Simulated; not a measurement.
# GaS, r2SCAN: a self-consistent calculation at fixed positions

Program: an electronic-structure code (development build), plane waves with its own PAW datasets. The cell is a known structure type with other elements put in, at an estimated volume. It was generated, and needn't be a real material.

## Input

Lengths are in Å, energies in eV and positions fractional. Keys for the starting density, mixing and convergence are left out.

```yaml
crystal:
  lattice:
    - [0.0, 2.800803, 2.800803]
    - [2.800803, 0.0, 2.800803]
    - [2.800803, 2.800803, 0.0]
  atoms:
    - { symbol: Ga, position: [0.0, 0.0, 0.0] }
    - { symbol: S, position: [0.25, 0.25, 0.25] }
kpoints:
  mp_grid: { grid: [6, 6, 6], shift: [0.0, 0.0, 0.0] }
magnetization:
  spin_polarized: false
scf:
  occupations: { method: methfessel_paxton, width: 0.1775 }
  lower_state_search: "off"
hamiltonian:
  pseudopotentials: { kind: paw }
  xc: r2scan
basis:
  ecutwfc: 500
```

## Result

- Free energy: -4696.3652 eV per cell, -2348.1826 eV per atom (its zero depends on the PAW datasets)
- Energy extrapolated to zero smearing: -4696.3620 eV per cell
- Valence electrons: 19
- k-points at the start of the run: 16
- Spin: not polarised

Electrons near each atom are the smooth valence density's integral over a sphere (radii in Å: Ga 1.40, S 1.32). The spheres may overlap, only waves up to 11 Å⁻¹ are summed, and the values aren't ionic charges.

| Atom | Electrons |
|---|---|
| Ga 1 | 11.99 |
| S 2 | 5.41 |

Long-wave Fourier components of the smooth valence density, as the integral over the cell of the density times exp(-iG·r), in electrons:

| h k l | d, Å | Re | Im |
|---|---|---|---|
| 0 0 1 | 3.234 | 9.39 | -2.98 |
| 0 1 0 | 3.234 | 9.39 | -2.98 |
| 1 0 0 | 3.234 | 9.39 | -2.98 |
| 1 1 1 | 3.234 | 9.39 | 2.98 |
| 0 1 1 | 2.801 | 6.44 | 0.00 |
| 1 0 1 | 2.801 | 6.44 | 0.00 |
| 1 1 0 | 2.801 | 6.44 | 0.00 |
| 1 2 1 | 1.980 | 7.68 | 0.00 |
| 2 1 1 | 1.980 | 7.68 | 0.00 |
| 0 1 -1 | 1.980 | 7.68 | 0.00 |
| 1 0 -1 | 1.980 | 7.68 | 0.00 |
| 1 1 2 | 1.980 | 7.68 | 0.00 |
| 1 -1 0 | 1.980 | 7.68 | 0.00 |
| 1 2 2 | 1.689 | 6.02 | -0.20 |

This state isn't known to be the ground state.
